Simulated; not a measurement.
# CNH, r2SCAN: a self-consistent calculation at fixed positions

Program: an electronic-structure code (development build), plane waves with its own PAW datasets. The system is an isolated atom, molecule or cluster in a periodic box.

## Input

Lengths are in Å, energies in eV and positions fractional. Keys for the starting density, mixing and convergence are left out.

```yaml
crystal:
  lattice:
    - [8.823345, 0.0, 0.0]
    - [0.0, 9.284468, 0.0]
    - [0.0, 0.0, 8.269106]
  atoms:
    - { symbol: C, position: [0.48212349, 0.487173175, 0.548756602], spin: 1.0 }
    - { symbol: "N", position: [0.544759359, 0.403391773, 0.451243398], spin: 1.0 }
    - { symbol: H, position: [0.455240641, 0.596608227, 0.518090764], spin: 0.0 }
kpoints:
  mp_grid: { grid: [1, 1, 1], shift: [0.0, 0.0, 0.0] }
magnetization:
  spin_polarized: true
scf:
  occupations: { method: fermi_dirac }
hamiltonian:
  pseudopotentials: { kind: paw }
  xc: r2scan
basis:
  ecutwfc: 500
```

## Result

- Free energy: -649.8859 eV per cell, -216.6286 eV per atom (its zero depends on the PAW datasets)
- Energy extrapolated to zero smearing: -649.8859 eV per cell
- Valence electrons: 10
- k-points at the start of the run: 1
- Spin: collinear, with every site's spin moment under 0.01 μB

Electrons near each atom are the smooth valence density's integral over a sphere (radii in Å: C 1.06, N 1.02, H 0.66). The spheres may overlap, only waves up to 11 Å⁻¹ are summed, and the values aren't ionic charges.

| Atom | Electrons |
|---|---|
| C 1 | 4.47 |
| N 2 | 4.96 |
| H 3 | 0.82 |

Long-wave Fourier components of the smooth valence density, as its integral over the cell times exp(-iG·r), in electrons:

| h k l | d, Å | Re | Im |
|---|---|---|---|
| 0 1 0 | 9.284 | -8.42 | -2.71 |
| 1 0 0 | 8.823 | -9.14 | 0.75 |
| 0 0 1 | 8.269 | -8.91 | -0.28 |
| 1 1 0 | 6.396 | 8.55 | 1.95 |
| 1 -1 0 | 6.396 | 6.88 | -2.96 |
| 0 1 1 | 6.175 | 6.72 | 2.43 |
| 0 1 -1 | 6.175 | 8.31 | 2.36 |
| 1 0 1 | 6.034 | 8.71 | -0.43 |
| 1 0 -1 | 6.034 | 7.63 | -0.90 |
| 1 1 1 | 5.059 | -7.36 | -1.94 |
| 1 1 -1 | 5.059 | -7.94 | -1.49 |
| 1 -1 1 | 5.059 | -7.30 | 2.82 |
| 1 -1 -1 | 5.059 | -5.00 | 2.42 |
| 0 2 0 | 4.642 | 4.79 | 3.83 |

This state isn't known to be the ground state.
